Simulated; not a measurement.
# Ca3OGe, PBE: a self-consistent calculation at fixed positions

Program: an electronic-structure code (development build), plane waves with its own PAW datasets. The cell is strained, with displaced atoms. It was generated, and needn't be a real material.

## Input

Lengths are in Å, energies in eV and positions fractional. Keys for the starting density, mixing and convergence are left out.

```yaml
crystal:
  lattice:
    - [4.936565, -0.059154, 0.166682]
    - [-0.059154, 4.735136, 0.216781]
    - [0.166682, 0.216781, 4.834036]
  atoms:
    - { symbol: Ca, position: [0.472634, 0.532902, 0.022097] }
    - { symbol: Ca, position: [0.944205, 0.549865, 0.470288] }
    - { symbol: Ca, position: [0.499979, 0.010851, 0.482938] }
    - { symbol: O, position: [0.530911, 0.498328, 0.480682] }
    - { symbol: Ge, position: [0.965217, 0.04142, 0.019983] }
kpoints:
  mp_grid: { grid: [4, 4, 4], shift: [0.0, 0.5, 0.5] }
magnetization:
  spin_polarized: false
scf:
  occupations: { method: gaussian, width: 0.0537 }
  lower_state_search: "off"
hamiltonian:
  pseudopotentials: { kind: paw }
  xc: pbe
basis:
  ecutwfc: 420
```

## Result

- Free energy: -10317.4655 eV per cell, -2063.4931 eV per atom (its zero depends on the PAW datasets)
- Energy extrapolated to zero smearing: -10317.4655 eV per cell
- Valence electrons: 50
- k-points at the start of the run: 32
- Spin: not polarised

Electrons near each atom are the smooth valence density's integral over a sphere (radii in Å: Ca 1.40, O 0.95, Ge 1.40). The spheres may overlap, only waves up to 11 Å⁻¹ are summed, and the values aren't ionic charges.

| Atom | Electrons |
|---|---|
| Ca 1 | 8.50 |
| Ca 2 | 8.68 |
| Ca 3 | 8.54 |
| O 4 | 5.70 |
| Ge 5 | 12.82 |

Long-wave Fourier components of the smooth valence density, as its integral over the cell times exp(-iG·r), in electrons:

| h k l | d, Å | Re | Im |
|---|---|---|---|
| 1 0 0 | 4.926 | -1.47 | 5.08 |
| 0 0 1 | 4.810 | -0.93 | -5.48 |
| 0 1 0 | 4.719 | -0.85 | 0.19 |
| 1 0 1 | 3.569 | 10.1 | -2.19 |
| 0 1 1 | 3.535 | 8.83 | -2.22 |
| 1 -1 0 | 3.459 | 8.81 | 1.80 |
| 1 1 0 | 3.359 | 8.95 | -1.36 |
| 1 0 -1 | 3.327 | 8.46 | -1.59 |
| 0 1 -1 | 3.224 | 8.09 | -3.25 |
| 1 1 1 | 2.913 | 21.0 | -0.81 |
| 1 -1 -1 | 2.833 | 18.2 | 11.6 |
| 1 -1 1 | 2.784 | 18.0 | 9.66 |
| 1 1 -1 | 2.619 | 19.6 | 0.94 |
| 2 0 0 | 2.463 | 23.9 | 6.66 |

This state isn't known to be the ground state.
